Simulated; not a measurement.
# Cl6Se2Nb, RPBE with spin-orbit coupling: a self-consistent calculation at fixed positions

Program: an electronic-structure code (development build), plane waves with its own PAW datasets. The cell is a known structure type with other elements put in, then strained and with its atoms displaced. It was generated, and needn't be a real material.

## Input

Lengths are in Å, energies in eV and positions fractional. Keys for the starting density, mixing and convergence are left out.

```yaml
crystal:
  lattice:
    - [4.416179, -0.015285, 0.002253]
    - [-0.56939, 6.961911, -0.005396]
    - [-1.161071, -2.151054, 8.030671]
  atoms:
    - { symbol: Cl, position: [0.264715, 0.196853, 0.436587] }
    - { symbol: Cl, position: [0.740623, 0.78826, 0.556408] }
    - { symbol: Se, position: [0.306629, 0.244499, 0.220722] }
    - { symbol: Se, position: [0.681146, 0.737646, 0.763875] }
    - { symbol: Cl, position: [0.296001, 0.15159, 0.8393] }
    - { symbol: Cl, position: [0.688623, 0.847009, 0.140729] }
    - { symbol: Nb, position: [0.995622, 0.988644, 0.997339] }
    - { symbol: Cl, position: [0.103716, 0.50447, 0.206826] }
    - { symbol: Cl, position: [0.914414, 0.516965, 0.77874] }
kpoints:
  mp_grid: { grid: [4, 3, 3], shift: [0.5, 0.5, 0.0] }
magnetization:
  noncollinear: true
  spin_orbit: true
scf:
  occupations: { method: fermi_dirac }
hamiltonian:
  pseudopotentials: { kind: paw_fr }
  xc: rpbe
basis:
  ecutwfc: 420
```

## Result

- Free energy: -22009.4121 eV per cell, -2445.4902 eV per atom (its zero depends on the PAW datasets)
- Energy extrapolated to zero smearing: -22009.3181 eV per cell
- Valence electrons: 87
- k-points at the start of the run: 18
- Spin: spinor wavefunctions, with every site's spin moment under 0.01 μB

Electrons near each atom are the smooth valence density's integral over a sphere (radii in Å: Cl 1.28, Se 1.40, Nb 1.40). The spheres may overlap, only waves up to 11 Å⁻¹ are summed, and the values aren't ionic charges.

| Atom | Electrons |
|---|---|
| Cl 1 | 6.46 |
| Cl 2 | 6.53 |
| Se 3 | 15.74 |
| Se 4 | 16.10 |
| Cl 5 | 6.24 |
| Cl 6 | 6.30 |
| Nb 7 | 11.56 |
| Cl 8 | 6.31 |
| Cl 9 | 6.49 |

Long-wave Fourier components of the smooth valence density, as its integral over the cell times exp(-iG·r), in electrons:

| h k l | d, Å | Re | Im |
|---|---|---|---|
| 0 0 1 | 8.030 | 14.1 | 0.67 |
| 0 1 0 | 6.721 | 8.79 | 1.70 |
| 0 1 -1 | 5.974 | 33.7 | 1.21 |
| 0 1 1 | 4.599 | -15.3 | -1.53 |
| 1 0 0 | 4.341 | 3.47 | -0.80 |
| 1 0 -1 | 4.110 | 32.6 | -0.84 |
| 0 0 2 | 4.015 | -20.0 | -2.93 |
| 0 1 -2 | 3.925 | 11.2 | -0.24 |
| 1 -1 0 | 3.871 | 38.1 | -1.20 |
| 1 0 1 | 3.582 | -15.6 | -1.09 |
| 1 1 -1 | 3.532 | -8.72 | 1.24 |
| 1 -1 1 | 3.492 | 5.88 | 1.08 |
| 1 -1 -1 | 3.481 | 4.46 | -0.51 |
| 1 1 0 | 3.457 | -36.3 | -1.05 |

A later search on this cell and these settings reached a state 28 meV per atom lower, so the state above isn't the ground state.
